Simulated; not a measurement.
# Ba2CaOsO6, a composed functional: a self-consistent calculation at fixed positions

Program: an electronic-structure code (development build), plane waves with its own PAW datasets. The cell is strained, with displaced atoms. It was generated, and needn't be a real material.

## Input

Lengths are in Å, energies in eV and positions fractional. Keys for the starting density, mixing and convergence are left out.

```yaml
crystal:
  lattice:
    - [-0.034631, 4.303586, 4.302477]
    - [4.274854, -0.016431, 4.284277]
    - [4.276747, 4.287279, -0.018324]
  atoms:
    - { symbol: Ba, position: [0.239655, 0.231829, 0.265203] }
    - { symbol: Ba, position: [0.74772, 0.75013, 0.721418] }
    - { symbol: Ca, position: [0.534753, 0.449856, 0.512125] }
    - { symbol: Os, position: [0.026414, 0.976406, 0.014185] }
    - { symbol: O, position: [0.793033, 0.224447, 0.198994] }
    - { symbol: O, position: [0.2081, 0.773902, 0.229318] }
    - { symbol: O, position: [0.219835, 0.709076, 0.770797] }
    - { symbol: O, position: [0.77675, 0.232845, 0.761228] }
    - { symbol: O, position: [0.261768, 0.210039, 0.751834] }
    - { symbol: O, position: [0.770394, 0.74755, 0.204876] }
kpoints:
  mp_grid: { grid: [4, 4, 4], shift: [0.5, 0.0, 0.5] }
magnetization:
  spin_polarized: false
scf:
  occupations: { method: fermi_dirac, width: 0.0152 }
  lower_state_search: "off"
hamiltonian:
  pseudopotentials: { kind: paw }
  xc:
    exchange: { pbe: { weight: 1.0, kappa: 0.862, mu: 0.2178 } }
    correlation: lyp
basis:
  ecutwfc: 420
```

## Result

- Free energy: -28492.7476 eV per cell, -2849.2748 eV per atom (its zero depends on the PAW datasets)
- Energy extrapolated to zero smearing: -28492.7441 eV per cell
- Valence electrons: 82
- k-points at the start of the run: 32
- Spin: not polarised

Electrons near each atom are the smooth valence density's integral over a sphere (radii in Å: Ba 1.40, Ca 1.40, Os 1.40, O 0.95). The spheres may overlap, only waves up to 11 Å⁻¹ are summed, and the values aren't ionic charges.

| Atom | Electrons |
|---|---|
| Ba 1 | 7.32 |
| Ba 2 | 7.33 |
| Ca 3 | 8.83 |
| Os 4 | 15.56 |
| O 5 | 5.71 |
| O 6 | 5.82 |
| O 7 | 5.57 |
| O 8 | 5.64 |
| O 9 | 5.64 |
| O 10 | 5.59 |

Long-wave Fourier components of the smooth valence density, as its integral over the cell times exp(-iG·r), in electrons:

| h k l | d, Å | Re | Im |
|---|---|---|---|
| 1 0 0 | 4.992 | 10.2 | -0.27 |
| 0 0 1 | 4.966 | 8.08 | 0.15 |
| 0 1 0 | 4.963 | 7.81 | -0.53 |
| 1 1 1 | 4.938 | 6.68 | -1.14 |
| 1 0 1 | 4.304 | 18.3 | -5.74 |
| 1 1 0 | 4.302 | 17.7 | 1.07 |
| 0 1 1 | 4.293 | 18.3 | 1.07 |
| 1 0 -1 | 3.052 | 13.7 | 1.87 |
| 1 -1 0 | 3.051 | 12.0 | -6.32 |
| 0 1 -1 | 3.043 | 11.9 | 5.89 |
| 2 1 1 | 3.043 | 12.2 | -1.84 |
| 1 1 2 | 3.028 | 12.7 | -2.03 |
| 1 2 1 | 3.026 | 13.5 | -2.93 |
| 2 0 1 | 2.602 | 0.05 | -1.15 |

This state isn't known to be the ground state.
